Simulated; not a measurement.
# Au2Sb4Y2, PBEsol: a self-consistent calculation at fixed positions

Program: an electronic-structure code (development build), plane waves with its own PAW datasets. The cell is a known structure type with other elements put in, then strained and with its atoms displaced. It was generated, and needn't be a real material.

## Input

Lengths are in Å, energies in eV and positions fractional. Keys for the starting density, mixing and convergence are left out.

```yaml
crystal:
  lattice:
    - [4.449369, -0.038496, -0.064926]
    - [-0.038496, 4.386812, -0.037272]
    - [-0.152684, -0.087652, 10.357106]
  atoms:
    - { symbol: Au, position: [0.709219, 0.243133, 0.016779] }
    - { symbol: Au, position: [0.26506, 0.719087, 0.992565] }
    - { symbol: Sb, position: [0.252074, 0.226534, 0.17417] }
    - { symbol: Sb, position: [0.764176, 0.737442, 0.830842] }
    - { symbol: "Y", position: [0.199221, 0.247465, 0.762328] }
    - { symbol: "Y", position: [0.764051, 0.729955, 0.238419] }
    - { symbol: Sb, position: [0.748128, 0.257898, 0.486083] }
    - { symbol: Sb, position: [0.258866, 0.70705, 0.508557] }
kpoints:
  mp_grid: { grid: [4, 4, 2], shift: [0.0, 0.0, 0.5] }
magnetization:
  spin_polarized: false
scf:
  occupations: { method: fermi_dirac }
  lower_state_search: "off"
hamiltonian:
  pseudopotentials: { kind: paw }
  xc: pbesol
basis:
  ecutwfc: 420
```

## Result

- Free energy: -59241.6855 eV per cell, -7405.2107 eV per atom (its zero depends on the PAW datasets)
- Energy extrapolated to zero smearing: -59241.6537 eV per cell
- Valence electrons: 120
- k-points at the start of the run: 16
- Spin: not polarised

Electrons near each atom are the smooth valence density's integral over a sphere (radii in Å: Au 1.40, Sb 1.40, Y 1.40). The spheres may overlap, only waves up to 11 Å⁻¹ are summed, and the values aren't ionic charges.

| Atom | Electrons |
|---|---|
| Au 1 | 17.93 |
| Au 2 | 17.92 |
| Sb 3 | 13.22 |
| Sb 4 | 13.21 |
| Y 5 | 8.80 |
| Y 6 | 8.81 |
| Sb 7 | 13.06 |
| Sb 8 | 13.05 |

Long-wave Fourier components of the smooth valence density, as its integral over the cell times exp(-iG·r), in electrons:

| h k l | d, Å | Re | Im |
|---|---|---|---|
| 0 0 1 | 10.353 | 22.8 | -1.76 |
| 0 0 2 | 5.176 | 26.0 | -0.53 |
| 1 0 0 | 4.447 | -2.11 | -0.08 |
| 0 1 0 | 4.386 | -5.90 | -0.62 |
| 1 0 -1 | 4.131 | -1.55 | -3.09 |
| 0 1 -1 | 4.064 | 10.7 | 1.99 |
| 1 0 1 | 4.043 | -5.78 | 2.67 |
| 0 1 1 | 4.013 | -7.57 | -1.05 |
| 0 0 3 | 3.451 | -16.2 | -2.27 |
| 1 0 -2 | 3.424 | 5.50 | -2.12 |
| 0 1 -2 | 3.375 | 10.7 | 2.10 |
| 1 0 2 | 3.325 | -20.8 | 1.23 |
| 0 1 2 | 3.318 | -19.9 | -1.57 |
| 1 -1 0 | 3.151 | -12.9 | 0.75 |

This state isn't known to be the ground state.
